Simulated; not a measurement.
# Ir9Ce3, r2SCAN: a self-consistent calculation at fixed positions

Program: an electronic-structure code (development build), plane waves with its own PAW datasets. The cell is strained, with displaced atoms. It was generated, and needn't be a real material.

## Input

Lengths are in Å, energies in eV and positions fractional. Keys for the starting density, mixing and convergence are left out.

```yaml
crystal:
  lattice:
    - [2.650448, 4.50894, 0.026618]
    - [-2.563134, 4.458529, 0.012755]
    - [-0.006201, -2.951599, 8.878771]
  atoms:
    - { symbol: Ir, position: [0.589619, 0.061406, 0.235027] }
    - { symbol: Ir, position: [0.59757, 0.524491, 0.238998] }
    - { symbol: Ir, position: [0.085745, 0.590811, 0.246059] }
    - { symbol: Ir, position: [0.43265, 0.917074, 0.745379] }
    - { symbol: Ir, position: [0.942322, 0.410242, 0.748554] }
    - { symbol: Ir, position: [0.413231, 0.450692, 0.732711] }
    - { symbol: Ir, position: [0.335382, 0.311104, 0.994648] }
    - { symbol: Ir, position: [0.711913, 0.649559, 0.015165] }
    - { symbol: Ce, position: [0.146111, 0.137809, 0.424136] }
    - { symbol: Ce, position: [0.8556, 0.868973, 0.584436] }
    - { symbol: Ce, position: [0.968099, 0.006689, 0.991453] }
    - { symbol: Ir, position: [0.462336, 0.504219, 0.512547] }
kpoints:
  mp_grid: { grid: [4, 4, 2], shift: [0.5, 0.5, 0.0] }
magnetization:
  spin_polarized: false
scf:
  occupations: { method: fermi_dirac }
  lower_state_search: standard
hamiltonian:
  pseudopotentials: { kind: paw }
  xc: r2scan
basis:
  ecutwfc: 500
```

## Result

- Free energy: -127312.7678 eV per cell, -10609.3973 eV per atom (its zero depends on the PAW datasets)
- Energy extrapolated to zero smearing: -127312.5482 eV per cell
- Valence electrons: 189
- k-points at the start of the run: 16
- Spin: not polarised

Electrons near each atom are the smooth valence density's integral over a sphere (radii in Å: Ir 1.40, Ce 1.40). The spheres may overlap, only waves up to 11 Å⁻¹ are summed, and the values aren't ionic charges.

| Atom | Electrons |
|---|---|
| Ir 1 | 16.41 |
| Ir 2 | 16.35 |
| Ir 3 | 16.37 |
| Ir 4 | 16.42 |
| Ir 5 | 16.31 |
| Ir 6 | 16.60 |
| Ir 7 | 16.24 |
| Ir 8 | 16.29 |
| Ce 9 | 9.47 |
| Ce 10 | 9.55 |
| Ce 11 | 9.42 |
| Ir 12 | 16.48 |

Long-wave Fourier components of the smooth valence density, as its integral over the cell times exp(-iG·r), in electrons:

| h k l | d, Å | Re | Im |
|---|---|---|---|
| 0 0 1 | 8.892 | 8.56 | 1.35 |
| 1 0 0 | 4.487 | -27.8 | 0.12 |
| 0 0 2 | 4.446 | -23.8 | -12.1 |
| 1 1 -1 | 4.415 | -36.2 | -0.01 |
| 0 1 0 | 4.407 | -32.6 | -2.09 |
| 1 0 -1 | 4.290 | -9.13 | 8.60 |
| 1 1 0 | 4.260 | -9.93 | 6.38 |
| 0 1 -1 | 4.238 | -4.35 | -1.80 |
| 1 0 1 | 3.771 | 12.8 | 6.63 |
| 0 1 1 | 3.712 | 5.02 | -1.69 |
| 1 1 -2 | 3.706 | 1.17 | 3.05 |
| 1 1 1 | 3.447 | -4.08 | -1.87 |
| 1 0 -2 | 3.445 | -2.14 | -8.31 |
| 0 1 -2 | 3.426 | -0.72 | -6.69 |

This state isn't known to be the ground state.
